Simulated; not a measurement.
# Nb2HCo3, r2SCAN +U: a self-consistent calculation at fixed positions

Program: an electronic-structure code (development build), plane waves with its own PAW datasets. The cell is a crystal's, with a point defect. It was generated, and needn't be a real material.

## Input

Lengths are in Å, energies in eV and positions fractional. Keys for the starting density, mixing and convergence are left out.

```yaml
crystal:
  lattice:
    - [0.004008, 3.371284, 3.330889]
    - [3.350838, -0.00938, 3.344277]
    - [3.344163, 3.377996, -0.002705]
  atoms:
    - { symbol: Nb, position: [0.011701, 0.025924, 0.95901] }
    - { symbol: Nb, position: [0.243551, 0.238786, 0.241964] }
    - { symbol: H, position: [0.576115, 0.596187, 0.623844] }
    - { symbol: Co, position: [0.097002, 0.562922, 0.665075] }
    - { symbol: Co, position: [0.661206, 0.603556, 0.003858] }
    - { symbol: Co, position: [0.666462, 0.114273, 0.599368] }
kpoints:
  mp_grid: { grid: [5, 5, 5], shift: [0.0, 0.5, 0.5] }
magnetization:
  spin_polarized: false
scf:
  occupations: { method: fermi_dirac }
  lower_state_search: "off"
hamiltonian:
  pseudopotentials: { kind: paw }
  xc: r2scan
  hubbard:
    projectors: all-electron-ortho-atomic
    sites:
      - { species: Co, l: d, u_eff: 2.47 }
      - { species: Nb, l: d, u_eff: 3.6 }
basis:
  ecutwfc: 500
```

## Result

- Free energy: -24518.8813 eV per cell, -4086.4802 eV per atom (its zero depends on the PAW datasets)
- Energy extrapolated to zero smearing: -24518.7789 eV per cell
- Valence electrons: 78
- k-points at the start of the run: 63
- Spin: not polarised

Electrons near each atom are the smooth valence density's integral over a sphere (radii in Å: Nb 1.40, H 0.66, Co 1.39). The spheres may overlap, only waves up to 11 Å⁻¹ are summed, and the values aren't ionic charges.

| Atom | Electrons |
|---|---|
| Nb 1 | 11.47 |
| Nb 2 | 11.29 |
| H 3 | 0.50 |
| Co 4 | 17.83 |
| Co 5 | 17.77 |
| Co 6 | 17.12 |

Eigenvalues of the Hubbard occupation matrices (for one spin):

- Nb 1 4d: 0.31 0.37 0.42 0.48 0.58
- Nb 2 4d: 0.28 0.32 0.42 0.52 0.57
- Co 4 3d: 0.73 0.77 0.79 0.82 0.86
- Co 5 3d: 0.70 0.75 0.82 0.84 0.87
- Co 6 3d: 0.73 0.77 0.80 0.84 0.85

Long-wave Fourier components of the smooth valence density, as its integral over the cell times exp(-iG·r), in electrons:

| h k l | d, Å | Re | Im |
|---|---|---|---|
| 0 1 0 | 3.885 | -5.21 | -4.88 |
| 0 0 1 | 3.874 | 3.66 | 14.3 |
| 1 1 1 | 3.870 | -10.9 | -27.0 |
| 1 0 0 | 3.864 | 5.25 | 7.30 |
| 1 0 1 | 3.379 | -7.02 | 11.6 |
| 0 1 1 | 3.345 | -11.5 | 7.28 |
| 1 1 0 | 3.339 | -5.62 | 7.83 |
| 0 1 -1 | 2.381 | -1.15 | 12.2 |
| 1 -1 0 | 2.378 | -0.47 | 2.40 |
| 1 1 2 | 2.377 | 29.4 | -6.63 |
| 2 1 1 | 2.369 | 20.1 | -3.36 |
| 1 2 1 | 2.367 | 14.2 | 14.7 |
| 1 0 -1 | 2.360 | 3.95 | -1.41 |
| 1 -1 1 | 2.037 | 20.9 | -23.2 |

This state isn't known to be the ground state.
